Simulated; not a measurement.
# CaSnB2O6, r2SCAN: a self-consistent calculation at fixed positions

Program: an electronic-structure code (development build), plane waves with its own PAW datasets. The cell is a slab in vacuum. It was generated, and needn't be a real material.

## Input

Lengths are in Å, energies in eV and positions fractional. Keys for the starting density, mixing and convergence are left out.

```yaml
crystal:
  lattice:
    - [5.051444, 0.0, 0.0]
    - [-0.457577, 8.033608, 0.0]
    - [0.0, 0.0, 19.28847731]
  atoms:
    - { symbol: Ca, position: [0.272613, 0.819441, 0.50765671] }
    - { symbol: Sn, position: [0.222017, 0.301824, 0.50313601] }
    - { symbol: B, position: [0.763104, 0.538057, 0.48941634] }
    - { symbol: B, position: [0.747802, 0.076208, 0.50306178] }
    - { symbol: O, position: [0.553608, 0.439041, 0.55154268] }
    - { symbol: O, position: [0.04036, 0.525433, 0.50282014] }
    - { symbol: O, position: [0.623882, 0.659372, 0.44845732] }
    - { symbol: O, position: [0.922359, 0.170108, 0.46978598] }
    - { symbol: O, position: [0.475245, 0.078235, 0.5093444] }
    - { symbol: O, position: [0.847645, 0.96245, 0.55108667] }
kpoints:
  mp_grid: { grid: [4, 3, 1], shift: [0.0, 0.5, 0.0] }
magnetization:
  spin_polarized: false
scf:
  occupations: { method: fermi_dirac }
hamiltonian:
  pseudopotentials: { kind: paw }
  xc: r2scan
basis:
  ecutwfc: 500
efield:
  axis: 3
  dipole_correction: true
```

## Result

- Free energy: -11586.7015 eV per cell, -1158.6702 eV per atom (its zero depends on the PAW datasets)
- Energy extrapolated to zero smearing: -11586.6967 eV per cell
- Valence electrons: 66
- k-points at the start of the run: 7
- Spin: not polarised

Electrons near each atom are the smooth valence density's integral over a sphere (radii in Å: Ca 1.40, Sn 1.40, B 1.15, O 0.95). The spheres may overlap, only waves up to 11 Å⁻¹ are summed, and the values aren't ionic charges.

| Atom | Electrons |
|---|---|
| Ca 1 | 8.27 |
| Sn 2 | 12.27 |
| B 3 | 3.76 |
| B 4 | 5.48 |
| O 5 | 5.53 |
| O 6 | 5.81 |
| O 7 | 5.69 |
| O 8 | 6.01 |
| O 9 | 5.84 |
| O 10 | 5.75 |

Long-wave Fourier components of the smooth valence density, as its integral over the cell times exp(-iG·r), in electrons:

| h k l | d, Å | Re | Im |
|---|---|---|---|
| 0 0 1 | 19.288 | -64.1 | 1.86 |
| 0 0 2 | 9.644 | 58.6 | -3.45 |
| 0 1 0 | 8.034 | -1.16 | -7.12 |
| 0 1 1 | 7.416 | 2.04 | 8.30 |
| 0 1 -1 | 7.416 | 0.03 | 6.04 |
| 0 0 3 | 6.429 | -50.5 | 4.56 |
| 0 1 2 | 6.173 | -2.49 | -9.38 |
| 0 1 -2 | 6.173 | 1.07 | -5.23 |
| 1 0 0 | 5.043 | -0.39 | -3.06 |
| 0 1 3 | 5.020 | 2.40 | 10.1 |
| 0 1 -3 | 5.020 | -1.89 | 4.75 |
| 1 0 1 | 4.879 | 0.55 | 3.09 |
| 1 0 -1 | 4.879 | -0.27 | 4.22 |
| 0 0 4 | 4.822 | 41.1 | -5.09 |

This state isn't known to be the ground state.
